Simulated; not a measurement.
# S8Ta2Cs4Pt2, PBE: a self-consistent calculation at fixed positions

Program: an electronic-structure code (development build), plane waves with its own PAW datasets. The cell is a slab in vacuum. It was generated, and needn't be a real material.

## Input

Lengths are in Å, energies in eV and positions fractional. Keys for the starting density, mixing and convergence are left out.

```yaml
crystal:
  lattice:
    - [12.279908, 0.0, 0.0]
    - [-1.436656, -5.634178, 0.0]
    - [0.0, 0.0, 15.226374]
  atoms:
    - { symbol: S, position: [0.154348, 0.838037, 0.404854] }
    - { symbol: S, position: [0.148053, 0.73902, 0.131036] }
    - { symbol: S, position: [0.361618, 0.435198, 0.128594] }
    - { symbol: S, position: [0.364156, 0.373324, 0.406923] }
    - { symbol: S, position: [0.8707, 0.385132, 0.356721] }
    - { symbol: S, position: [0.865267, 0.938615, 0.17773] }
    - { symbol: S, position: [0.644122, 0.240228, 0.179569] }
    - { symbol: S, position: [0.654267, 0.838455, 0.353171] }
    - { symbol: Ta, position: [0.759798, 0.090317, 0.268405] }
    - { symbol: Ta, position: [0.249465, 0.587887, 0.040439] }
    - { symbol: Cs, position: [0.122261, 0.278628, 0.273439] }
    - { symbol: Cs, position: [0.401323, 0.917427, 0.271778] }
    - { symbol: Cs, position: [0.899171, 0.418532, 0.040512] }
    - { symbol: Cs, position: [0.614825, 0.751799, 0.041397] }
    - { symbol: Pt, position: [0.758312, 0.596128, 0.268141] }
    - { symbol: Pt, position: [0.245806, 0.067551, 0.039809] }
kpoints:
  mp_grid: { grid: [2, 3, 1], shift: [0.0, 0.0, 0.0] }
magnetization:
  spin_polarized: false
scf:
  occupations: { method: fermi_dirac }
  lower_state_search: "off"
hamiltonian:
  pseudopotentials: { kind: paw }
  xc: pbe
basis:
  ecutwfc: 420
```

## Result

- Free energy: -74813.9938 eV per cell, -4675.8746 eV per atom (its zero depends on the PAW datasets)
- Energy extrapolated to zero smearing: -74813.6446 eV per cell
- Valence electrons: 146
- k-points at the start of the run: 4
- Spin: not polarised

Electrons near each atom are the smooth valence density's integral over a sphere (radii in Å: S 1.32, Ta 1.40, Cs 1.40, Pt 1.40). The spheres may overlap, only waves up to 11 Å⁻¹ are summed, and the values aren't ionic charges.

| Atom | Electrons |
|---|---|
| S 1 | 4.87 |
| S 2 | 5.51 |
| S 3 | 5.37 |
| S 4 | 4.87 |
| S 5 | 5.30 |
| S 6 | 5.50 |
| S 7 | 5.42 |
| S 8 | 5.51 |
| Ta 9 | 11.80 |
| Ta 10 | 11.27 |
| Cs 11 | 6.70 |
| Cs 12 | 6.70 |
| Cs 13 | 6.68 |
| Cs 14 | 6.68 |
| Pt 15 | 16.90 |
| Pt 16 | 16.81 |

Long-wave Fourier components of the smooth valence density, as its integral over the cell times exp(-iG·r), in electrons:

| h k l | d, Å | Re | Im |
|---|---|---|---|
| 0 0 1 | 15.226 | 35.5 | -93.7 |
| 1 0 0 | 11.899 | 1.99 | -0.98 |
| 1 0 1 | 9.376 | 18.2 | -22.1 |
| 1 0 -1 | 9.376 | -16.9 | -19.5 |
| 0 0 2 | 7.613 | -9.93 | -9.43 |
| 1 0 2 | 6.413 | -14.7 | -43.3 |
| 1 0 -2 | 6.413 | 13.7 | -43.7 |
| 2 0 0 | 5.950 | -55.8 | 2.28 |
| 1 -1 0 | 5.662 | 0.16 | -2.04 |
| 0 1 0 | 5.634 | -1.37 | 3.64 |
| 2 0 1 | 5.542 | -16.1 | 33.3 |
| 2 0 -1 | 5.542 | -21.4 | -36.5 |
| 1 -1 1 | 5.307 | -0.77 | -0.96 |
| 1 -1 -1 | 5.307 | -1.00 | -1.10 |

This state isn't known to be the ground state.
